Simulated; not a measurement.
# Ti4O6, r2SCAN: a self-consistent calculation at fixed positions

Program: an electronic-structure code (development build), plane waves with its own PAW datasets. The cell is strained, with displaced atoms. It was generated, and needn't be a real material.

## Input

Lengths are in Å, energies in eV and positions fractional. Keys for the starting density, mixing and convergence are left out.

```yaml
crystal:
  lattice:
    - [5.5159855, -0.04966617, 0.06800514]
    - [2.97636296, 4.49469106, 0.02827053]
    - [3.05647958, 1.56357827, 4.37988302]
  atoms:
    - { symbol: Ti, position: [0.10254034, 0.10250568, 0.10094634] }
    - { symbol: Ti, position: [0.38788901, 0.39935618, 0.41172507] }
    - { symbol: Ti, position: [0.90163117, 0.9021941, 0.89274159] }
    - { symbol: Ti, position: [0.61024756, 0.6037674, 0.57647073] }
    - { symbol: O, position: [0.67871196, 0.81291284, 0.2560416] }
    - { symbol: O, position: [0.2591895, 0.70817773, 0.79783797] }
    - { symbol: O, position: [0.80062873, 0.24980972, 0.69919393] }
    - { symbol: O, position: [0.29419931, 0.20478831, 0.75811284] }
    - { symbol: O, position: [0.7552031, 0.30714821, 0.18996369] }
    - { symbol: O, position: [0.21266616, 0.75818049, 0.28711919] }
kpoints:
  mp_grid: { grid: [4, 4, 4], shift: [0.0, 0.5, 0.0] }
magnetization:
  spin_polarized: false
scf:
  occupations: { method: cold, width: 0.026 }
  lower_state_search: "off"
hamiltonian:
  pseudopotentials: { kind: paw }
  xc: r2scan
basis:
  ecutwfc: 500
```

## Result

- Free energy: -13417.4663 eV per cell, -1341.7466 eV per atom (its zero depends on the PAW datasets)
- Energy extrapolated to zero smearing: -13417.4664 eV per cell
- Valence electrons: 84
- k-points at the start of the run: 32
- Spin: not polarised

Electrons near each atom are the smooth valence density's integral over a sphere (radii in Å: Ti 1.40, O 0.95). The spheres may overlap, only waves up to 11 Å⁻¹ are summed, and the values aren't ionic charges.

| Atom | Electrons |
|---|---|
| Ti 1 | 15.68 |
| Ti 2 | 14.88 |
| Ti 3 | 14.89 |
| Ti 4 | 15.61 |
| O 5 | 6.41 |
| O 6 | 6.26 |
| O 7 | 6.37 |
| O 8 | 6.40 |
| O 9 | 6.24 |
| O 10 | 6.40 |

Long-wave Fourier components of the smooth valence density, as its integral over the cell times exp(-iG·r), in electrons:

| h k l | d, Å | Re | Im |
|---|---|---|---|
| 1 1 1 | 4.585 | -1.16 | 0.20 |
| 0 0 1 | 4.345 | -0.65 | -0.28 |
| 1 0 0 | 4.297 | -0.25 | -0.70 |
| 0 1 0 | 4.248 | 0.68 | -0.12 |
| 1 0 1 | 3.851 | 19.9 | 0.56 |
| 0 1 1 | 3.745 | 20.7 | -0.51 |
| 1 1 0 | 3.742 | 18.5 | -2.04 |
| 1 1 2 | 2.777 | -28.9 | -1.41 |
| 2 1 1 | 2.751 | -30.2 | -1.11 |
| 1 2 1 | 2.687 | -29.3 | 0.98 |
| 0 1 -1 | 2.622 | 17.1 | -1.02 |
| 1 0 -1 | 2.610 | 17.8 | -1.78 |
| 1 -1 0 | 2.602 | 16.9 | 1.24 |
| 2 1 2 | 2.393 | 0.08 | 0.67 |

This state isn't known to be the ground state.
